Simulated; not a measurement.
# Bi2K2S4, PBE: a self-consistent calculation at fixed positions

Program: an electronic-structure code (development build), plane waves with its own PAW datasets. The cell is strained, with displaced atoms. It was generated, and needn't be a real material.

## Input

Lengths are in Å, energies in eV and positions fractional. Keys for the starting density, mixing and convergence are left out.

```yaml
crystal:
  lattice:
    - [6.166782, 3.549149, 0.038081]
    - [-2.130793, 3.679398, 0.049387]
    - [2.045513, 1.278934, 7.033539]
  atoms:
    - { symbol: Bi, position: [0.012765, 0.999513, 0.001826] }
    - { symbol: Bi, position: [0.518508, 0.504423, 0.003602] }
    - { symbol: K, position: [0.996928, 0.502214, 0.488125] }
    - { symbol: K, position: [0.505615, 0.962685, 0.500737] }
    - { symbol: S, position: [0.298144, 0.993515, 0.202824] }
    - { symbol: S, position: [0.772045, 0.459708, 0.224513] }
    - { symbol: S, position: [0.22548, 0.50551, 0.770749] }
    - { symbol: S, position: [0.723311, 0.017316, 0.808823] }
kpoints:
  mp_grid: { grid: [3, 4, 3], shift: [0.5, 0.5, 0.0] }
magnetization:
  spin_polarized: false
scf:
  occupations: { method: fermi_dirac }
  lower_state_search: "off"
hamiltonian:
  pseudopotentials: { kind: paw }
  xc: pbe
basis:
  ecutwfc: 420
```

## Result

- Free energy: -31482.8707 eV per cell, -3935.3588 eV per atom (its zero depends on the PAW datasets)
- Energy extrapolated to zero smearing: -31482.8707 eV per cell
- Valence electrons: 72
- k-points at the start of the run: 18
- Spin: not polarised

Electrons near each atom are the smooth valence density's integral over a sphere (radii in Å: Bi 1.40, K 1.40, S 1.32). The spheres may overlap, only waves up to 11 Å⁻¹ are summed, and the values aren't ionic charges.

| Atom | Electrons |
|---|---|
| Bi 1 | 12.59 |
| Bi 2 | 12.66 |
| K 3 | 7.87 |
| K 4 | 7.88 |
| S 5 | 5.31 |
| S 6 | 5.29 |
| S 7 | 5.25 |
| S 8 | 5.32 |

Long-wave Fourier components of the smooth valence density, as the integral over the cell of the density times exp(-iG·r), in electrons:

| h k l | d, Å | Re | Im |
|---|---|---|---|
| 0 0 1 | 7.019 | 15.2 | -1.08 |
| 1 0 0 | 6.718 | -0.86 | 1.02 |
| 1 0 1 | 5.925 | 0.21 | 0.85 |
| 0 1 0 | 4.251 | -0.06 | 0.74 |
| 1 0 -1 | 4.210 | -0.92 | 0.25 |
| 0 1 1 | 3.676 | 0.96 | -1.04 |
| 1 0 2 | 3.642 | -1.94 | 2.19 |
| 1 -1 0 | 3.609 | 2.83 | 0.05 |
| 0 1 -1 | 3.598 | 1.91 | -1.68 |
| 1 1 0 | 3.575 | 5.65 | -3.07 |
| 2 0 1 | 3.514 | 8.18 | -4.12 |
| 0 0 2 | 3.510 | 17.8 | 0.38 |
| 1 1 1 | 3.472 | 16.0 | -0.68 |
| 1 -1 1 | 3.436 | 15.7 | -1.73 |

This state isn't known to be the ground state.
